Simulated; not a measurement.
# Mn4Pd4, r2SCAN: a self-consistent calculation at fixed positions

Program: an electronic-structure code (development build), plane waves with its own PAW datasets. The cell is a crystal's, with a point defect. It was generated, and needn't be a real material.

## Input

Lengths are in Å, energies in eV and positions fractional. Keys for the starting density, mixing and convergence are left out.

```yaml
crystal:
  lattice:
    - [2.829201, -0.126833, -3.449268]
    - [-0.091005, 5.700598, 0.130537]
    - [2.967658, 0.035828, 3.560381]
  atoms:
    - { symbol: Mn, position: [0.000902, 0.997635, 0.99537] }
    - { symbol: Mn, position: [0.009636, 0.495171, 0.996642] }
    - { symbol: Mn, position: [0.499335, 0.011912, 0.489962] }
    - { symbol: Pd, position: [0.496922, 0.497147, 0.498619] }
    - { symbol: Pd, position: [0.996955, 0.256285, 0.4998] }
    - { symbol: Pd, position: [0.999438, 0.749855, 0.50898] }
    - { symbol: Pd, position: [0.500581, 0.256467, 0.998814] }
    - { symbol: Mn, position: [0.511775, 0.744884, 0.994878] }
kpoints:
  mp_grid: { grid: [4, 3, 4], shift: [0.0, 0.0, 0.5] }
magnetization:
  spin_polarized: false
scf:
  occupations: { method: fermi_dirac, width: 0.0149 }
  lower_state_search: "off"
hamiltonian:
  pseudopotentials: { kind: paw }
  xc: r2scan
basis:
  ecutwfc: 500
```

## Result

- Free energy: -43552.5501 eV per cell, -5444.0688 eV per atom (its zero depends on the PAW datasets)
- Energy extrapolated to zero smearing: -43552.5443 eV per cell
- Valence electrons: 132
- k-points at the start of the run: 24
- Spin: not polarised

Electrons near each atom are the smooth valence density's integral over a sphere (radii in Å: Mn 1.40, Pd 1.40). The spheres may overlap, only waves up to 11 Å⁻¹ are summed, and the values aren't ionic charges.

| Atom | Electrons |
|---|---|
| Mn 1 | 14.36 |
| Mn 2 | 14.41 |
| Mn 3 | 14.36 |
| Pd 4 | 17.47 |
| Pd 5 | 17.46 |
| Pd 6 | 17.41 |
| Pd 7 | 17.45 |
| Mn 8 | 14.37 |

Long-wave Fourier components of the smooth valence density, as the integral over the cell of the density times exp(-iG·r), in electrons:

| h k l | d, Å | Re | Im |
|---|---|---|---|
| 0 1 0 | 5.694 | -4.17 | -3.90 |
| 0 0 1 | 4.552 | -4.27 | 1.04 |
| 1 0 0 | 4.377 | 0.01 | 0.14 |
| 1 -1 0 | 3.565 | 2.76 | -1.86 |
| 0 1 1 | 3.564 | 0.32 | -1.30 |
| 0 1 -1 | 3.548 | 2.48 | -0.24 |
| 1 0 -1 | 3.500 | -3.28 | -1.51 |
| 1 1 0 | 3.382 | 1.41 | 3.29 |
| 1 -1 -1 | 3.046 | 0.49 | -0.53 |
| 1 1 -1 | 2.921 | -0.53 | -0.09 |
| 1 0 1 | 2.896 | -2.37 | 1.60 |
| 0 2 0 | 2.847 | -2.34 | 0.96 |
| 1 -1 1 | 2.616 | 1.34 | 1.09 |
| 1 1 1 | 2.547 | -0.89 | 0.71 |

This state isn't known to be the ground state. Spin polarisation was switched off, and a magnetic state may lie much lower.
